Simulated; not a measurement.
# YB2Ru3, r2SCAN: a self-consistent calculation at fixed positions

Program: an electronic-structure code (development build), plane waves with its own PAW datasets. The cell is disordered. It was generated, and needn't be a real material.

## Input

Lengths are in Å, energies in eV and positions fractional. Keys for the starting density, mixing and convergence are left out.

```yaml
crystal:
  lattice:
    - [4.616053, 0.274505, -0.429502]
    - [-0.195175, 4.371079, -0.629004]
    - [0.424129, 0.407892, 4.209274]
  atoms:
    - { symbol: "Y", position: [0.333364, 0.845593, 0.391173] }
    - { symbol: B, position: [0.961134, 0.466803, 0.930011] }
    - { symbol: B, position: [0.836237, 0.788421, 0.242415] }
    - { symbol: Ru, position: [0.523098, 0.324316, 0.036804] }
    - { symbol: Ru, position: [0.827855, 0.904872, 0.753575] }
    - { symbol: Ru, position: [0.952807, 0.35062, 0.424042] }
kpoints:
  mp_grid: { grid: [4, 4, 4], shift: [0.0, 0.5, 0.5] }
magnetization:
  spin_polarized: false
scf:
  occupations: { method: fermi_dirac }
  lower_state_search: "off"
hamiltonian:
  pseudopotentials: { kind: paw }
  xc: r2scan
basis:
  ecutwfc: 500
```

## Result

- Free energy: -21843.5155 eV per cell, -3640.5859 eV per atom (its zero depends on the PAW datasets)
- Energy extrapolated to zero smearing: -21843.4355 eV per cell
- Valence electrons: 65
- k-points at the start of the run: 32
- Spin: not polarised

Electrons near each atom are the smooth valence density's integral over a sphere (radii in Å: Y 1.40, B 1.15, Ru 1.40). The spheres may overlap, only waves up to 11 Å⁻¹ are summed, and the values aren't ionic charges.

| Atom | Electrons |
|---|---|
| Y 1 | 9.19 |
| B 2 | 2.96 |
| B 3 | 3.04 |
| Ru 4 | 15.18 |
| Ru 5 | 15.51 |
| Ru 6 | 15.46 |

Long-wave Fourier components of the smooth valence density, as the integral over the cell of the density times exp(-iG·r), in electrons:

| h k l | d, Å | Re | Im |
|---|---|---|---|
| 1 0 0 | 4.642 | 4.91 | 12.6 |
| 0 1 0 | 4.413 | -0.02 | -6.44 |
| 0 0 1 | 4.244 | -2.48 | -1.98 |
| 1 1 0 | 3.245 | 1.41 | 4.28 |
| 1 0 1 | 3.155 | -24.0 | 7.40 |
| 1 -1 0 | 3.154 | -1.52 | 0.21 |
| 0 1 -1 | 3.140 | 4.39 | -14.4 |
| 1 0 -1 | 3.110 | -5.52 | -1.07 |
| 0 1 1 | 2.984 | -9.30 | 3.91 |
| 1 1 -1 | 2.612 | 16.7 | 18.1 |
| 1 -1 1 | 2.590 | 7.17 | -0.63 |
| 1 1 1 | 2.545 | -6.88 | 14.5 |
| 1 -1 -1 | 2.477 | 14.2 | -21.7 |
| 2 0 0 | 2.321 | 7.45 | 12.0 |

This state isn't known to be the ground state.
